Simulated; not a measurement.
# PtSnHf, r2SCAN: a self-consistent calculation at fixed positions

Program: an electronic-structure code (development build), plane waves with its own PAW datasets. The cell is strained, with displaced atoms. It was generated, and needn't be a real material.

## Input

Lengths are in Å, energies in eV and positions fractional. Keys for the starting density, mixing and convergence are left out.

```yaml
crystal:
  lattice:
    - [0.01039, 3.107247, 3.074011]
    - [3.235841, -0.111192, 3.195593]
    - [3.138212, 3.1312, -0.013563]
  atoms:
    - { symbol: Pt, position: [0.467357, 0.439408, 0.555538] }
    - { symbol: Sn, position: [0.037864, 0.947082, 0.018693] }
    - { symbol: Hf, position: [0.229912, 0.264993, 0.280157] }
kpoints:
  mp_grid: { grid: [5, 5, 5], shift: [0.0, 0.0, 0.0] }
magnetization:
  spin_polarized: false
scf:
  occupations: { method: tetrahedron }
  lower_state_search: "off"
hamiltonian:
  pseudopotentials: { kind: paw }
  xc: r2scan
basis:
  ecutwfc: 500
```

## Result

- Free energy: -34308.7421 eV per cell, -11436.2474 eV per atom (its zero depends on the PAW datasets)
- Valence electrons: 58
- k-points at the start of the run: 63
- Spin: not polarised

Electrons near each atom are the smooth valence density's integral over a sphere (radii in Å: Pt 1.40, Sn 1.40, Hf 1.40). The spheres may overlap, only waves up to 11 Å⁻¹ are summed, and the values aren't ionic charges.

| Atom | Electrons |
|---|---|
| Pt 1 | 17.15 |
| Sn 2 | 12.54 |
| Hf 3 | 24.33 |

Long-wave Fourier components of the smooth valence density, as the integral over the cell of the density times exp(-iG·r), in electrons:

| h k l | d, Å | Re | Im |
|---|---|---|---|
| 0 1 0 | 3.783 | -4.79 | -21.4 |
| 0 0 1 | 3.632 | -6.17 | -15.8 |
| 1 1 1 | 3.610 | 0.19 | 15.9 |
| 1 0 0 | 3.594 | -0.74 | -23.9 |
| 0 1 1 | 3.180 | 2.48 | 7.31 |
| 1 0 1 | 3.172 | 1.34 | -3.49 |
| 1 1 0 | 3.138 | -0.06 | 6.56 |
| 0 1 -1 | 2.279 | 25.2 | 9.22 |
| 1 -1 0 | 2.276 | 26.5 | -1.64 |
| 1 2 1 | 2.272 | 25.6 | 2.94 |
| 1 1 2 | 2.216 | 26.1 | -6.27 |
| 1 0 -1 | 2.197 | 25.0 | 7.38 |
| 2 1 1 | 2.185 | 25.7 | 1.22 |
| 0 2 1 | 1.955 | 3.10 | 11.1 |

This state isn't known to be the ground state.
